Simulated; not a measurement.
# SnNbRh, a composed functional: a self-consistent calculation at fixed positions

Program: an electronic-structure code (development build), plane waves with its own PAW datasets. The cell matches entry 1523921 of the Crystallography Open Database, at 0.987 times its volume per atom.

## Input

Lengths are in Å, energies in eV and positions fractional. Keys for the starting density, mixing and convergence are left out.

```yaml
crystal:
  lattice:
    - [0.0, 3.052508, 3.052508]
    - [3.052508, 0.0, 3.052508]
    - [3.052508, 3.052508, 0.0]
  atoms:
    - { symbol: Sn, position: [0.25, 0.25, 0.25] }
    - { symbol: Nb, position: [0.0, 0.0, 0.0] }
    - { symbol: Rh, position: [0.5, 0.5, 0.5] }
kpoints:
  mp_grid: { grid: [3, 3, 3], shift: [0, 0, 0] }
magnetization:
  spin_polarized: false
scf:
  occupations: { method: fermi_dirac, width: 0.0461 }
hamiltonian:
  pseudopotentials: { kind: paw }
  xc:
    exchange: pbe
    correlation: pbe
    exx: { coeff: 0.496, omega: 0.148 }
basis:
  ecutwfc: 420
```

## Result

The hybrid ran on the mesh above. Its free energy and density were then corrected to a 5×5×5 mesh, by adding the change that a PBE run showed between the two meshes.

- Free energy: -16994.5876 eV per cell, -5664.8625 eV per atom (its zero depends on the PAW datasets)
- Valence electrons: 44
- k-points at the start of the run: 4
- Spin: not polarised

Electrons near each atom are the smooth valence density's integral over a sphere (radii in Å: Sn 1.40, Nb 1.40, Rh 1.40). The spheres may overlap, only waves up to 11 Å⁻¹ are summed, and the values aren't ionic charges.

| Atom | Electrons |
|---|---|
| Sn 1 | 12.91 |
| Nb 2 | 11.18 |
| Rh 3 | 16.47 |

Long-wave Fourier components of the smooth valence density, as its integral over the cell times exp(-iG·r), in electrons:

| h k l | d, Å | Re | Im |
|---|---|---|---|
| 0 0 1 | 3.525 | -4.37 | -9.23 |
| 0 1 0 | 3.525 | -4.37 | -9.23 |
| 1 0 0 | 3.525 | -4.37 | -9.23 |
| 1 1 1 | 3.525 | -4.37 | 9.23 |
| 0 1 1 | 3.053 | 9.34 | 0.00 |
| 1 0 1 | 3.053 | 9.34 | 0.00 |
| 1 1 0 | 3.053 | 9.34 | 0.00 |
| 0 1 -1 | 2.158 | 17.4 | 0.00 |
| 1 0 -1 | 2.158 | 17.4 | 0.00 |
| 1 1 2 | 2.158 | 17.4 | 0.00 |
| 1 2 1 | 2.158 | 17.4 | 0.00 |
| 1 -1 0 | 2.158 | 17.4 | 0.00 |
| 2 1 1 | 2.158 | 17.4 | 0.00 |
| 0 1 2 | 1.841 | -2.62 | 4.56 |

This state isn't known to be the ground state.
